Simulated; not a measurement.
# SmO6MoBa2, PBE: a self-consistent calculation at fixed positions

Program: an electronic-structure code (development build), plane waves with its own PAW datasets. The cell matches entry 4002377 of the Crystallography Open Database, at 1.024 times its volume per atom.

## Input

Lengths are in Å, energies in eV and positions fractional. Keys for the starting density, mixing and convergence are left out.

```yaml
crystal:
  lattice:
    - [0.0, 6.036404, 0.0]
    - [6.036404, 0.0, 0.0]
    - [3.018202, 3.018202, -4.283405]
  atoms:
    - { symbol: Sm, position: [0.5, 0.5, 0.0] }
    - { symbol: O, position: [0.232, 0.232, 0.536] }
    - { symbol: O, position: [0.768, 0.768, 0.464] }
    - { symbol: Mo, position: [0.0, 0.0, 0.0] }
    - { symbol: Ba, position: [0.75, 0.25, 0.5] }
    - { symbol: Ba, position: [0.25, 0.75, 0.5] }
    - { symbol: O, position: [0.2341, 0.2341, 0.0] }
    - { symbol: O, position: [0.2341, 0.7659, 0.0] }
    - { symbol: O, position: [0.7659, 0.7659, 0.0] }
    - { symbol: O, position: [0.7659, 0.2341, 0.0] }
kpoints:
  mp_grid: { grid: [4, 4, 4], shift: [0.0, 0.0, 0.5] }
magnetization:
  spin_polarized: false
scf:
  occupations: { method: fermi_dirac, width: 0.0919 }
  lower_state_search: "off"
hamiltonian:
  pseudopotentials: { kind: paw }
  xc: pbe
basis:
  ecutwfc: 420
```

## Result

- Free energy: -28512.2651 eV per cell, -2851.2265 eV per atom (its zero depends on the PAW datasets)
- Energy extrapolated to zero smearing: -28511.9242 eV per cell
- Valence electrons: 86
- k-points at the start of the run: 11
- Spin: not polarised

Electrons near each atom are the smooth valence density's integral over a sphere (radii in Å: Sm 1.40, O 0.95, Mo 1.40, Ba 1.40). The spheres may overlap, only waves up to 11 Å⁻¹ are summed, and the values aren't ionic charges.

| Atom | Electrons |
|---|---|
| Sm 1 | 13.95 |
| O 2 | 5.67 |
| O 3 | 5.67 |
| Mo 4 | 13.22 |
| Ba 5 | 7.34 |
| Ba 6 | 7.34 |
| O 7 | 5.67 |
| O 8 | 5.67 |
| O 9 | 5.67 |
| O 10 | 5.67 |

Long-wave Fourier components of the smooth valence density, as its integral over the cell times exp(-iG·r), in electrons:

| h k l | d, Å | Re | Im |
|---|---|---|---|
| 0 1 0 | 4.934 | 1.89 | 0.00 |
| 1 0 0 | 4.934 | 1.89 | 0.00 |
| 0 1 1 | 4.934 | 1.89 | 0.00 |
| 1 0 1 | 4.934 | 1.89 | 0.00 |
| 0 0 1 | 4.283 | 21.0 | 0.00 |
| 1 1 1 | 4.268 | 21.0 | 0.00 |
| 1 -1 0 | 4.268 | 21.0 | 0.00 |
| 1 1 0 | 3.023 | 14.6 | 0.00 |
| 1 -1 1 | 3.023 | 14.6 | 0.00 |
| 1 -1 -1 | 3.023 | 14.6 | 0.00 |
| 1 1 2 | 3.023 | 14.6 | 0.00 |
| 0 2 1 | 3.018 | 14.5 | 0.00 |
| 2 0 1 | 3.018 | 14.5 | 0.00 |
| 0 1 2 | 2.581 | -2.12 | 0.00 |

This state isn't known to be the ground state.
